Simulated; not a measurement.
# Ta, PBE: a self-consistent calculation at fixed positions

Program: an electronic-structure code (development build), plane waves with its own PAW datasets. The cell is a known structure type with other elements put in, then strained and with its atoms displaced. It was generated, and needn't be a real material.

## Input

Lengths are in Å, energies in eV and positions fractional. Keys for the starting density, mixing and convergence are left out.

```yaml
crystal:
  lattice:
    - [1.528234, 0.844605, 1.937617]
    - [-1.488691, 0.834573, 1.911481]
    - [0.011083, -1.743008, 1.953091]
  atoms:
    - { symbol: Ta, position: [0.039135, 0.975938, 0.014173] }
kpoints:
  mp_grid: { grid: [7, 8, 7], shift: [0.5, 0.5, 0.0] }
magnetization:
  spin_polarized: false
scf:
  occupations: { method: fermi_dirac }
  lower_state_search: "off"
hamiltonian:
  pseudopotentials: { kind: paw }
  xc: pbe
basis:
  ecutwfc: 420
```

## Result

- Free energy: -9931.2679 eV per cell, -9931.2679 eV per atom (its zero depends on the PAW datasets)
- Energy extrapolated to zero smearing: -9931.2501 eV per cell
- Valence electrons: 13
- k-points at the start of the run: 196
- Spin: not polarised

Electrons near each atom are the smooth valence density's integral over a sphere (radii in Å: Ta 1.40). The spheres may overlap, only waves up to 11 Å⁻¹ are summed, and the values aren't ionic charges.

| Atom | Electrons |
|---|---|
| Ta 1 | 12.02 |

Long-wave Fourier components of the smooth valence density, as its integral over the cell times exp(-iG·r), in electrons:

| h k l | d, Å | Re | Im |
|---|---|---|---|
| 1 0 0 | 2.386 | 4.68 | -1.17 |
| 0 0 1 | 2.379 | 4.80 | -0.43 |
| 0 1 0 | 2.347 | 4.63 | 0.71 |
| 1 0 1 | 1.960 | 3.11 | -1.08 |
| 0 1 1 | 1.937 | 3.19 | 0.20 |
| 1 1 1 | 1.933 | 3.07 | -0.57 |
| 1 1 0 | 1.908 | 3.07 | -0.29 |
| 1 -1 0 | 1.508 | 1.48 | -0.62 |
| 1 0 -1 | 1.500 | 1.57 | -0.25 |
| 0 1 -1 | 1.491 | 1.50 | 0.37 |
| 1 1 2 | 1.276 | 0.66 | -0.19 |
| 1 -1 1 | 1.274 | 0.54 | -0.28 |
| 1 -1 -1 | 1.273 | 0.58 | -0.18 |
| 2 1 1 | 1.270 | 0.61 | -0.28 |

This state isn't known to be the ground state.
